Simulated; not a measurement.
# Ba2Ti2O6, r2SCAN +U: a self-consistent calculation at fixed positions

Program: an electronic-structure code (development build), plane waves with its own PAW datasets. The cell matches entry 1513252 of the Crystallography Open Database, at 0.986 times its volume per atom.

## Input

Lengths are in Å, energies in eV and positions fractional. Keys for the starting density, mixing and convergence are left out.

```yaml
crystal:
  lattice:
    - [7.94430042, 0.0, 0.0]
    - [0.0, 3.97215021, 0.0]
    - [0.0, 0.0, 4.02261707]
  atoms:
    - { symbol: Ba, position: [0.0, 0.0, 0.0] }
    - { symbol: Ba, position: [0.5, 0.0, 0.0] }
    - { symbol: Ti, position: [0.25, 0.5, 0.476] }
    - { symbol: Ti, position: [0.75, 0.5, 0.476] }
    - { symbol: O, position: [0.25, 0.5, 0.043] }
    - { symbol: O, position: [0.75, 0.5, 0.043] }
    - { symbol: O, position: [0.0, 0.5, 0.533] }
    - { symbol: O, position: [0.5, 0.5, 0.533] }
    - { symbol: O, position: [0.25, 0.0, 0.533] }
    - { symbol: O, position: [0.75, 0.0, 0.533] }
kpoints:
  mp_grid: { grid: [3, 5, 5], shift: [0.5, 0.0, 0.5] }
magnetization:
  spin_polarized: true
scf:
  occupations: { method: fermi_dirac }
hamiltonian:
  pseudopotentials: { kind: paw }
  xc: r2scan
  hubbard: { projectors: atomic, sites: [{ species: Ti, l: d, u_eff: 5.28 }] }
basis:
  ecutwfc: 500
```

## Result

- Free energy: -20355.5778 eV per cell, -2035.5578 eV per atom (its zero depends on the PAW datasets)
- Energy extrapolated to zero smearing: -20355.5778 eV per cell
- Valence electrons: 80
- k-points at the start of the run: 18
- Spin: collinear, with every site's spin moment under 0.01 μB

Electrons near each atom are the smooth valence density's integral over a sphere (radii in Å: Ba 1.40, Ti 1.40, O 0.95). The spheres may overlap, only waves up to 11 Å⁻¹ are summed, and the values aren't ionic charges.

| Atom | Electrons |
|---|---|
| Ba 1 | 7.45 |
| Ba 2 | 7.45 |
| Ti 3 | 11.97 |
| Ti 4 | 11.97 |
| O 5 | 5.82 |
| O 6 | 5.82 |
| O 7 | 5.77 |
| O 8 | 5.77 |
| O 9 | 5.77 |
| O 10 | 5.77 |

Long-wave Fourier components of the smooth valence density, as its integral over the cell times exp(-iG·r), in electrons:

| h k l | d, Å | Re | Im |
|---|---|---|---|
| 0 0 1 | 4.023 | -16.8 | -1.11 |
| 0 1 0 | 3.972 | -16.9 | 0.00 |
| 2 0 0 | 3.972 | -16.9 | 0.00 |
| 0 1 1 | 2.826 | 11.0 | 4.46 |
| 0 1 -1 | 2.826 | 11.0 | -4.46 |
| 2 0 1 | 2.826 | 11.0 | 4.46 |
| 2 0 -1 | 2.826 | 11.0 | -4.46 |
| 2 1 0 | 2.809 | 10.7 | 0.00 |
| 2 -1 0 | 2.809 | 10.7 | 0.00 |
| 2 1 1 | 2.303 | 13.8 | -6.73 |
| 2 1 -1 | 2.303 | 13.8 | 6.73 |
| 2 -1 1 | 2.303 | 13.8 | -6.73 |
| 2 -1 -1 | 2.303 | 13.8 | 6.73 |
| 0 0 2 | 2.011 | 27.6 | -5.43 |

This state isn't known to be the ground state.
